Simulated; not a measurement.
# Sr3Ti2Ag, a composed functional: a self-consistent calculation at fixed positions

Program: an electronic-structure code (development build), plane waves with its own PAW datasets. The cell is a known structure type with other elements put in, at an estimated volume. It was generated, and needn't be a real material.

## Input

Lengths are in Å, energies in eV and positions fractional. Keys for the starting density, mixing and convergence are left out.

```yaml
crystal:
  lattice:
    - [4.130651, 0.0, 0.0]
    - [0.0, 4.130651, 0.0]
    - [0.0, 0.0, 9.100211]
  atoms:
    - { symbol: Sr, position: [0.0, 0.5, 0.3835] }
    - { symbol: Sr, position: [0.5, 0.0, 0.6165] }
    - { symbol: Ti, position: [0.0, 0.5, 0.7315] }
    - { symbol: Ti, position: [0.5, 0.0, 0.2685] }
    - { symbol: Sr, position: [0.5, 0.5, 0.0] }
    - { symbol: Ag, position: [0.0, 0.0, 0.0] }
kpoints:
  mp_grid: { grid: [4, 4, 2], shift: [0.5, 0.5, 0.0] }
magnetization:
  spin_polarized: false
scf:
  occupations: { method: fermi_dirac, width: 0.0636 }
  lower_state_search: "off"
hamiltonian:
  pseudopotentials: { kind: paw }
  xc: { exchange: r2scan, correlation: pbe }
basis:
  ecutwfc: 500
```

## Result

- Free energy: -23268.8523 eV per cell, -3878.1421 eV per atom (its zero depends on the PAW datasets)
- Energy extrapolated to zero smearing: -23268.7645 eV per cell
- Valence electrons: 73
- k-points at the start of the run: 6
- Spin: not polarised

Electrons near each atom are the smooth valence density's integral over a sphere (radii in Å: Sr 1.40, Ti 1.40, Ag 1.40). The spheres may overlap, only waves up to 11 Å⁻¹ are summed, and the values aren't ionic charges.

| Atom | Electrons |
|---|---|
| Sr 1 | 8.21 |
| Sr 2 | 8.21 |
| Ti 3 | 10.65 |
| Ti 4 | 10.65 |
| Sr 5 | 8.21 |
| Ag 6 | 18.14 |

Long-wave Fourier components of the smooth valence density, as its integral over the cell times exp(-iG·r), in electrons:

| h k l | d, Å | Re | Im |
|---|---|---|---|
| 0 0 1 | 9.100 | 11.1 | 0.00 |
| 0 0 2 | 4.550 | 5.76 | 0.00 |
| 0 1 0 | 4.131 | 8.83 | 0.00 |
| 1 0 0 | 4.131 | 8.83 | 0.00 |
| 0 1 1 | 3.761 | 8.74 | -9.00 |
| 0 1 -1 | 3.761 | 8.74 | 9.00 |
| 1 0 1 | 3.761 | 8.74 | 9.00 |
| 1 0 -1 | 3.761 | 8.74 | -9.00 |
| 0 1 2 | 3.058 | 8.13 | -5.95 |
| 0 1 -2 | 3.058 | 8.13 | 5.95 |
| 1 0 2 | 3.058 | 8.13 | 5.95 |
| 1 0 -2 | 3.058 | 8.13 | -5.95 |
| 0 0 3 | 3.033 | 27.7 | 0.00 |
| 1 1 0 | 2.921 | -6.03 | 0.00 |

This state isn't known to be the ground state.
